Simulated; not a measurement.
# Cu2O4Ag2, r2SCAN: a self-consistent calculation at fixed positions

Program: an electronic-structure code (development build), plane waves with its own PAW datasets. The cell matches entry 3000419 of the Crystallography Open Database, at 0.969 times its volume per atom. It carries a charge of -2 e.

## Input

Lengths are in Å, energies in eV and positions fractional. Keys for the starting density, mixing and convergence are left out.

```yaml
crystal:
  lattice:
    - [3.00765684, 0.0, 0.0]
    - [-1.50382842, 2.60470604, 0.0]
    - [0.0, 0.0, 12.26716239]
  atoms:
    - { symbol: Cu, position: [0.0, 0.0, 0.0] }
    - { symbol: Cu, position: [0.0, 0.0, 0.5] }
    - { symbol: O, position: [0.33333, 0.66667, 0.08333] }
    - { symbol: O, position: [0.66667, 0.33333, 0.58333] }
    - { symbol: O, position: [0.33333, 0.66667, 0.41667] }
    - { symbol: O, position: [0.66667, 0.33333, 0.91667] }
    - { symbol: Ag, position: [0.33333, 0.66667, 0.25] }
    - { symbol: Ag, position: [0.66667, 0.33333, 0.75] }
kpoints:
  mp_grid: { grid: [7, 7, 2], shift: [0.0, 0.0, 0.5] }
magnetization:
  spin_polarized: true
scf:
  occupations: { method: fermi_dirac }
hamiltonian:
  pseudopotentials: { kind: paw }
  xc: r2scan
total_charge: -2
basis:
  ecutwfc: 500
```

## Result

- Free energy: -30714.1523 eV per cell, -3839.2690 eV per atom (its zero depends on the PAW datasets)
- Energy extrapolated to zero smearing: -30714.0916 eV per cell
- Valence electrons: 102
- k-points at the start of the run: 8
- Spin: collinear
- Total spin moment of the cell: about 2.0 μB

Electrons near each atom are the smooth valence density's integral over a sphere (radii in Å: Cu 1.40, O 0.95, Ag 1.40). The spheres may overlap, only waves up to 11 Å⁻¹ are summed, and the values aren't ionic charges. The spin moments are the program's own, from other spheres that don't overlap.

| Atom | Electrons | Spin moment, μB |
|---|---|---|
| Cu 1 | 19.28 | 0.62 |
| Cu 2 | 19.28 | 0.62 |
| O 3 | 5.76 | 0.21 |
| O 4 | 5.76 | 0.21 |
| O 5 | 5.76 | 0.21 |
| O 6 | 5.76 | 0.21 |
| Ag 7 | 18.42 | 0.01 |
| Ag 8 | 18.42 | 0.01 |

Long-wave Fourier components of the smooth valence density, as the integral over the cell of the density times exp(-iG·r), in electrons:

| h k l | d, Å | Re | Im |
|---|---|---|---|
| 0 0 2 | 6.134 | 12.5 | 0.00 |
| 0 0 4 | 3.067 | 45.8 | 0.00 |
| 0 1 0 | 2.605 | 7.75 | 0.00 |
| 1 0 0 | 2.605 | 7.75 | 0.00 |
| 1 -1 0 | 2.605 | 7.75 | 0.00 |
| 0 1 1 | 2.548 | 26.0 | 0.00 |
| 0 1 -1 | 2.548 | -26.0 | 0.00 |
| 1 0 1 | 2.548 | -26.0 | 0.00 |
| 1 0 -1 | 2.548 | 26.0 | 0.00 |
| 1 -1 1 | 2.548 | 26.0 | 0.00 |
| 1 -1 -1 | 2.548 | -26.0 | 0.00 |
| 0 1 2 | 2.397 | 32.5 | 0.00 |
| 0 1 -2 | 2.397 | 32.5 | 0.00 |
| 1 0 2 | 2.397 | 32.5 | 0.00 |

This state isn't known to be the ground state.
